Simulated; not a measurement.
# Mn2Cr4Cl8, r2SCAN: a self-consistent calculation at fixed positions

Program: an electronic-structure code (development build), plane waves with its own PAW datasets. The cell is a known structure type with other elements put in, at an estimated volume. It was generated, and needn't be a real material.

## Input

Lengths are in Å, energies in eV and positions fractional. Keys for the starting density, mixing and convergence are left out.

```yaml
crystal:
  lattice:
    - [0.0, 5.345474, 5.345474]
    - [5.345474, 0.0, 5.345474]
    - [5.345474, 5.345474, 0.0]
  atoms:
    - { symbol: Mn, position: [0.0, 0.0, 0.0] }
    - { symbol: Mn, position: [0.25, 0.25, 0.25] }
    - { symbol: Cr, position: [0.625, 0.625, 0.625] }
    - { symbol: Cr, position: [0.125, 0.625, 0.625] }
    - { symbol: Cr, position: [0.625, 0.625, 0.125] }
    - { symbol: Cr, position: [0.625, 0.125, 0.625] }
    - { symbol: Cl, position: [0.389, 0.389, 0.389] }
    - { symbol: Cl, position: [0.417, 0.861, 0.861] }
    - { symbol: Cl, position: [0.389, 0.389, 0.833] }
    - { symbol: Cl, position: [0.861, 0.417, 0.861] }
    - { symbol: Cl, position: [0.833, 0.389, 0.389] }
    - { symbol: Cl, position: [0.861, 0.861, 0.861] }
    - { symbol: Cl, position: [0.389, 0.833, 0.389] }
    - { symbol: Cl, position: [0.861, 0.861, 0.417] }
kpoints:
  mp_grid: { grid: [3, 3, 3], shift: [0.0, 0.0, 0.0] }
magnetization:
  spin_polarized: false
scf:
  occupations: { method: gaussian, width: 0.0138 }
  lower_state_search: "off"
hamiltonian:
  pseudopotentials: { kind: paw }
  xc: r2scan
basis:
  ecutwfc: 500
```

## Result

- Free energy: -30000.6753 eV per cell, -2142.9054 eV per atom (its zero depends on the PAW datasets)
- Energy extrapolated to zero smearing: -30000.6746 eV per cell
- Valence electrons: 142
- k-points at the start of the run: 4
- Spin: not polarised

Electrons near each atom are the smooth valence density's integral over a sphere (radii in Å: Mn 1.40, Cr 1.40, Cl 1.28). The spheres may overlap, only waves up to 11 Å⁻¹ are summed, and the values aren't ionic charges.

| Atom | Electrons |
|---|---|
| Mn 1 | 13.94 |
| Mn 2 | 13.94 |
| Cr 3 | 13.04 |
| Cr 4 | 13.04 |
| Cr 5 | 13.04 |
| Cr 6 | 13.04 |
| Cl 7 | 6.27 |
| Cl 8 | 6.27 |
| Cl 9 | 6.27 |
| Cl 10 | 6.27 |
| Cl 11 | 6.27 |
| Cl 12 | 6.27 |
| Cl 13 | 6.27 |
| Cl 14 | 6.27 |

Long-wave Fourier components of the smooth valence density, as its integral over the cell times exp(-iG·r), in electrons:

| h k l | d, Å | Re | Im |
|---|---|---|---|
| 0 0 1 | 6.172 | -8.57 | 8.57 |
| 0 1 0 | 6.172 | -8.57 | 8.57 |
| 1 0 0 | 6.172 | -8.57 | 8.57 |
| 1 1 1 | 6.172 | -8.57 | -8.57 |
| 1 2 1 | 3.780 | 24.4 | 0.00 |
| 2 1 1 | 3.780 | 24.4 | 0.00 |
| 0 1 -1 | 3.780 | 24.4 | 0.00 |
| 1 0 -1 | 3.780 | 24.4 | 0.00 |
| 1 1 2 | 3.780 | 24.4 | 0.00 |
| 1 -1 0 | 3.780 | 24.4 | 0.00 |
| 0 1 2 | 3.223 | 23.7 | 23.7 |
| 0 2 1 | 3.223 | 23.7 | 23.7 |
| 1 0 2 | 3.223 | 23.7 | 23.7 |
| 1 1 -1 | 3.223 | 23.7 | -23.7 |

This state isn't known to be the ground state.
